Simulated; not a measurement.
# Tl2La6, r2SCAN: a self-consistent calculation at fixed positions

Program: an electronic-structure code (development build), plane waves with its own PAW datasets. The cell is strained, with displaced atoms. It was generated, and needn't be a real material.

## Input

Lengths are in Å, energies in eV and positions fractional. Keys for the starting density, mixing and convergence are left out.

```yaml
crystal:
  lattice:
    - [10.337433, 0.034932, -0.002511]
    - [0.017466, 5.166872, -0.006712]
    - [-0.001256, -0.006712, 5.169434]
  atoms:
    - { symbol: Tl, position: [0.00153, 0.011417, 0.008688] }
    - { symbol: Tl, position: [0.507776, 0.980602, 0.98022] }
    - { symbol: La, position: [0.005285, 0.533062, 0.501119] }
    - { symbol: La, position: [0.481002, 0.489832, 0.50447] }
    - { symbol: La, position: [0.239267, 0.982253, 0.487907] }
    - { symbol: La, position: [0.749817, 0.990368, 0.539555] }
    - { symbol: La, position: [0.265855, 0.518165, 0.987132] }
    - { symbol: La, position: [0.734108, 0.511246, 0.01207] }
kpoints:
  mp_grid: { grid: [2, 4, 4], shift: [0.5, 0.5, 0.5] }
magnetization:
  spin_polarized: false
scf:
  occupations: { method: fermi_dirac }
  lower_state_search: "off"
hamiltonian:
  pseudopotentials: { kind: paw }
  xc: r2scan
basis:
  ecutwfc: 500
```

## Result

- Free energy: -60507.6904 eV per cell, -7563.4613 eV per atom (its zero depends on the PAW datasets)
- Energy extrapolated to zero smearing: -60507.5371 eV per cell
- Valence electrons: 92
- k-points at the start of the run: 16
- Spin: not polarised

Electrons near each atom are the smooth valence density's integral over a sphere (radii in Å: Tl 1.40, La 1.40). The spheres may overlap, only waves up to 11 Å⁻¹ are summed, and the values aren't ionic charges.

| Atom | Electrons |
|---|---|
| Tl 1 | 11.34 |
| Tl 2 | 11.38 |
| La 3 | 8.23 |
| La 4 | 8.27 |
| La 5 | 8.27 |
| La 6 | 8.22 |
| La 7 | 8.27 |
| La 8 | 8.22 |

Long-wave Fourier components of the smooth valence density, as its integral over the cell times exp(-iG·r), in electrons:

| h k l | d, Å | Re | Im |
|---|---|---|---|
| 1 0 0 | 10.337 | -1.25 | -1.03 |
| 0 0 1 | 5.169 | 5.91 | 2.33 |
| 2 0 0 | 5.169 | 5.87 | -0.97 |
| 0 1 0 | 5.167 | 5.86 | 4.30 |
| 1 1 0 | 4.634 | 2.59 | 1.33 |
| 1 0 -1 | 4.624 | -0.60 | 3.56 |
| 1 0 1 | 4.623 | -2.98 | -0.33 |
| 1 -1 0 | 4.609 | 1.41 | 1.57 |
| 2 1 0 | 3.667 | 6.66 | -3.30 |
| 0 1 -1 | 3.659 | 6.62 | -1.52 |
| 2 0 -1 | 3.656 | 6.62 | -0.96 |
| 2 0 1 | 3.654 | 6.28 | -1.32 |
| 0 1 1 | 3.650 | 6.19 | 0.95 |
| 2 -1 0 | 3.642 | 6.10 | -1.90 |

This state isn't known to be the ground state.
